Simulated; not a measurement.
# N6Ca6B2, a composed functional: a self-consistent calculation at fixed positions

Program: an electronic-structure code (development build), plane waves with its own PAW datasets. The cell is strained, with displaced atoms. It was generated, and needn't be a real material.

## Input

Lengths are in Å, energies in eV and positions fractional. Keys for the starting density, mixing and convergence are left out.

```yaml
crystal:
  lattice:
    - [7.301336, -0.033736, -0.067382]
    - [-0.016868, 3.612356, -0.016348]
    - [-0.077964, -0.03783, 8.53808]
  atoms:
    - { symbol: "N", position: [0.001732, 0.010156, 0.335289] }
    - { symbol: "N", position: [0.503315, 0.000858, 0.339508] }
    - { symbol: "N", position: [0.006078, 4.0e-06, 0.662871] }
    - { symbol: "N", position: [0.508945, 0.998355, 0.665556] }
    - { symbol: Ca, position: [0.250047, 0.502739, 0.276673] }
    - { symbol: Ca, position: [0.759537, 0.496774, 0.280945] }
    - { symbol: Ca, position: [0.250464, 0.503858, 0.718941] }
    - { symbol: Ca, position: [0.747875, 0.51987, 0.723074] }
    - { symbol: "N", position: [0.243155, 0.501226, 0.996507] }
    - { symbol: "N", position: [0.754711, 0.485931, 0.001212] }
    - { symbol: Ca, position: [0.9965, 0.999093, 0.00234] }
    - { symbol: Ca, position: [0.494434, 0.000176, 0.995634] }
    - { symbol: B, position: [0.002787, 0.004905, 0.50341] }
    - { symbol: B, position: [0.501363, 0.006928, 0.496635] }
kpoints:
  mp_grid: { grid: [3, 5, 2], shift: [0.5, 0.0, 0.5] }
magnetization:
  spin_polarized: false
scf:
  occupations: { method: methfessel_paxton, width: 0.0292 }
  lower_state_search: "off"
hamiltonian:
  pseudopotentials: { kind: paw }
  xc:
    exchange: { pbe: { weight: 1.0, kappa: 1.19, mu: 0.1409 } }
    correlation: pbesol
basis:
  ecutwfc: 420
```

## Result

- Free energy: -13404.1868 eV per cell, -957.4419 eV per atom (its zero depends on the PAW datasets)
- Energy extrapolated to zero smearing: -13404.1868 eV per cell
- Valence electrons: 96
- k-points at the start of the run: 15
- Spin: not polarised

Electrons near each atom are the smooth valence density's integral over a sphere (radii in Å: N 1.02, Ca 1.40, B 1.15). The spheres may overlap, only waves up to 11 Å⁻¹ are summed, and the values aren't ionic charges.

| Atom | Electrons |
|---|---|
| N 1 | 4.95 |
| N 2 | 5.03 |
| N 3 | 5.02 |
| N 4 | 4.93 |
| Ca 5 | 8.52 |
| Ca 6 | 8.53 |
| Ca 7 | 8.53 |
| Ca 8 | 8.54 |
| N 9 | 4.68 |
| N 10 | 4.67 |
| Ca 11 | 8.53 |
| Ca 12 | 8.49 |
| B 13 | 4.02 |
| B 14 | 4.07 |

Long-wave Fourier components of the smooth valence density, as the integral over the cell of the density times exp(-iG·r), in electrons:

| h k l | d, Å | Re | Im |
|---|---|---|---|
| 0 0 1 | 8.537 | 6.28 | 0.24 |
| 1 0 0 | 7.300 | 0.74 | -0.01 |
| 1 0 -1 | 5.599 | 0.30 | 0.81 |
| 1 0 1 | 5.498 | 0.37 | -1.11 |
| 0 0 2 | 4.268 | -7.73 | 0.35 |
| 1 0 -2 | 3.715 | 0.34 | 0.52 |
| 1 0 2 | 3.655 | -0.37 | -0.79 |
| 2 0 0 | 3.650 | -1.88 | 0.16 |
| 0 1 0 | 3.612 | -1.83 | 0.28 |
| 2 0 -1 | 3.379 | -3.34 | 1.07 |
| 0 1 -1 | 3.337 | -0.81 | -0.33 |
| 2 0 1 | 3.334 | -0.72 | 1.04 |
| 0 1 1 | 3.316 | -3.15 | -0.11 |
| 1 -1 0 | 3.250 | -0.52 | 0.31 |

This state isn't known to be the ground state.
